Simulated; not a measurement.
# Rh4Nb4, r2SCAN +U: a self-consistent calculation at fixed positions

Program: an electronic-structure code (development build), plane waves with its own PAW datasets. The cell is disordered. It was generated, and needn't be a real material.

## Input

Lengths are in Å, energies in eV and positions fractional. Keys for the starting density, mixing and convergence are left out.

```yaml
crystal:
  lattice:
    - [5.937692, -0.738107, 0.611608]
    - [-0.539566, 4.478431, 0.813151]
    - [0.264742, -0.009258, 5.113285]
  atoms:
    - { symbol: Rh, position: [0.527855, 0.295488, 0.453927] }
    - { symbol: Rh, position: [0.978134, 0.319307, 0.880814] }
    - { symbol: Rh, position: [0.43498, 0.040962, 0.099154] }
    - { symbol: Rh, position: [0.790365, 0.786138, 0.109928] }
    - { symbol: Nb, position: [0.176909, 0.895983, 0.768821] }
    - { symbol: Nb, position: [0.503948, 0.587511, 0.822708] }
    - { symbol: Nb, position: [0.198944, 0.489267, 0.275249] }
    - { symbol: Nb, position: [0.847491, 0.027287, 0.515961] }
kpoints:
  mp_grid: { grid: [3, 4, 4], shift: [0.5, 0.5, 0.5] }
magnetization:
  spin_polarized: false
scf:
  occupations: { method: fermi_dirac, width: 0.0266 }
  lower_state_search: "off"
hamiltonian:
  pseudopotentials: { kind: paw }
  xc: r2scan
  hubbard:
    projectors: all-electron-ortho-atomic
    sites:
      - { species: Nb, l: d, u: 3.88, j: 0.44 }
      - { species: Rh, l: d, u: 2.48, j: 0.88 }
basis:
  ecutwfc: 500
```

## Result

- Free energy: -43892.4222 eV per cell, -5486.5528 eV per atom (its zero depends on the PAW datasets)
- Energy extrapolated to zero smearing: -43892.4131 eV per cell
- Valence electrons: 120
- k-points at the start of the run: 24
- Spin: not polarised

Electrons near each atom are the smooth valence density's integral over a sphere (radii in Å: Rh 1.40, Nb 1.40). The spheres may overlap, only waves up to 11 Å⁻¹ are summed, and the values aren't ionic charges.

| Atom | Electrons |
|---|---|
| Rh 1 | 16.76 |
| Rh 2 | 16.58 |
| Rh 3 | 16.67 |
| Rh 4 | 16.67 |
| Nb 5 | 11.66 |
| Nb 6 | 11.65 |
| Nb 7 | 11.47 |
| Nb 8 | 11.64 |

Eigenvalues of the Hubbard occupation matrices (for one spin):

- Rh 1 4d: 0.82 0.83 0.84 0.84 0.86
- Rh 2 4d: 0.80 0.81 0.84 0.86 0.87
- Rh 3 4d: 0.80 0.82 0.84 0.85 0.88
- Rh 4 4d: 0.81 0.81 0.85 0.85 0.88
- Nb 5 4d: 0.28 0.34 0.39 0.49 0.56
- Nb 6 4d: 0.30 0.35 0.41 0.46 0.57
- Nb 7 4d: 0.30 0.31 0.38 0.49 0.57
- Nb 8 4d: 0.26 0.29 0.38 0.57 0.65

Long-wave Fourier components of the smooth valence density, as its integral over the cell times exp(-iG·r), in electrons:

| h k l | d, Å | Re | Im |
|---|---|---|---|
| 1 0 0 | 5.755 | -6.26 | 2.44 |
| 0 0 1 | 4.947 | 13.4 | -1.68 |
| 0 1 0 | 4.373 | 5.98 | -7.27 |
| 1 0 1 | 4.181 | 8.90 | 9.12 |
| 1 -1 0 | 3.998 | 4.68 | 1.88 |
| 0 1 1 | 3.683 | 3.21 | 11.7 |
| 1 0 -1 | 3.432 | 2.53 | -12.1 |
| 1 -1 -1 | 3.196 | -0.51 | 5.25 |
| 1 1 0 | 3.125 | -4.66 | 7.27 |
| 1 -1 1 | 3.029 | -8.17 | 4.58 |
| 1 1 1 | 3.016 | -0.13 | 0.92 |
| 0 1 -1 | 2.981 | 1.22 | 14.3 |
| 2 0 0 | 2.877 | 13.0 | 8.69 |
| 2 -1 0 | 2.739 | -7.34 | 39.7 |

This state isn't known to be the ground state.
